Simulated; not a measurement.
# Ag3SI, a composed functional: a self-consistent calculation at fixed positions

Program: an electronic-structure code (development build), plane waves with its own PAW datasets. The cell is a slab in vacuum. It was generated, and needn't be a real material.

## Input

Lengths are in Å, energies in eV and positions fractional. Keys for the starting density, mixing and convergence are left out.

```yaml
crystal:
  lattice:
    - [6.874216, 0.0, 0.0]
    - [0.00832, 4.895435, 0.0]
    - [0.0, 0.0, 19.36651076]
  atoms:
    - { symbol: Ag, position: [0.28907, 0.946143, 0.56109802] }
    - { symbol: Ag, position: [0.847111, 0.903028, 0.5392771] }
    - { symbol: Ag, position: [0.083931, 0.478332, 0.43890198] }
    - { symbol: S, position: [0.165479, 0.061723, 0.45304719] }
    - { symbol: I, position: [0.611418, 0.491983, 0.45494755] }
kpoints:
  mp_grid: { grid: [3, 4, 1], shift: [0.0, 0.0, 0.0] }
magnetization:
  spin_polarized: false
scf:
  occupations: { method: gaussian, width: 0.1566 }
  lower_state_search: "off"
hamiltonian:
  pseudopotentials: { kind: paw }
  xc: { exchange: r2scan, correlation: pbe }
efield:
  axis: 3
  dipole_correction: true
basis:
  ecutwfc: 500
```

## Result

- Free energy: -31240.9418 eV per cell, -6248.1884 eV per atom (its zero depends on the PAW datasets)
- Energy extrapolated to zero smearing: -31240.9410 eV per cell
- Valence electrons: 80
- k-points at the start of the run: 7
- Spin: not polarised

Electrons near each atom are the smooth valence density's integral over a sphere (radii in Å: Ag 1.40, S 1.32, I 1.40). The spheres may overlap, only waves up to 11 Å⁻¹ are summed, and the values aren't ionic charges.

| Atom | Electrons |
|---|---|
| Ag 1 | 17.94 |
| Ag 2 | 17.79 |
| Ag 3 | 18.10 |
| S 4 | 5.49 |
| I 5 | 15.03 |

Long-wave Fourier components of the smooth valence density, as its integral over the cell times exp(-iG·r), in electrons:

| h k l | d, Å | Re | Im |
|---|---|---|---|
| 0 0 1 | 19.366 | -74.8 | -1.94 |
| 0 0 2 | 9.683 | 60.5 | 3.28 |
| 1 0 0 | 6.874 | 11.7 | -5.96 |
| 1 0 1 | 6.478 | -9.89 | 2.53 |
| 1 0 -1 | 6.478 | -11.9 | 6.87 |
| 0 0 3 | 6.455 | -40.1 | -3.67 |
| 1 0 2 | 5.605 | 6.94 | 2.33 |
| 1 0 -2 | 5.605 | 10.2 | -4.86 |
| 0 1 0 | 4.895 | 2.82 | 9.86 |
| 0 0 4 | 4.842 | 17.8 | 3.07 |
| 0 1 1 | 4.746 | -8.45 | 7.76 |
| 0 1 -1 | 4.746 | 2.81 | -26.6 |
| 1 0 3 | 4.706 | -3.63 | -7.14 |
| 1 0 -3 | 4.706 | -6.93 | 0.38 |

This state isn't known to be the ground state.
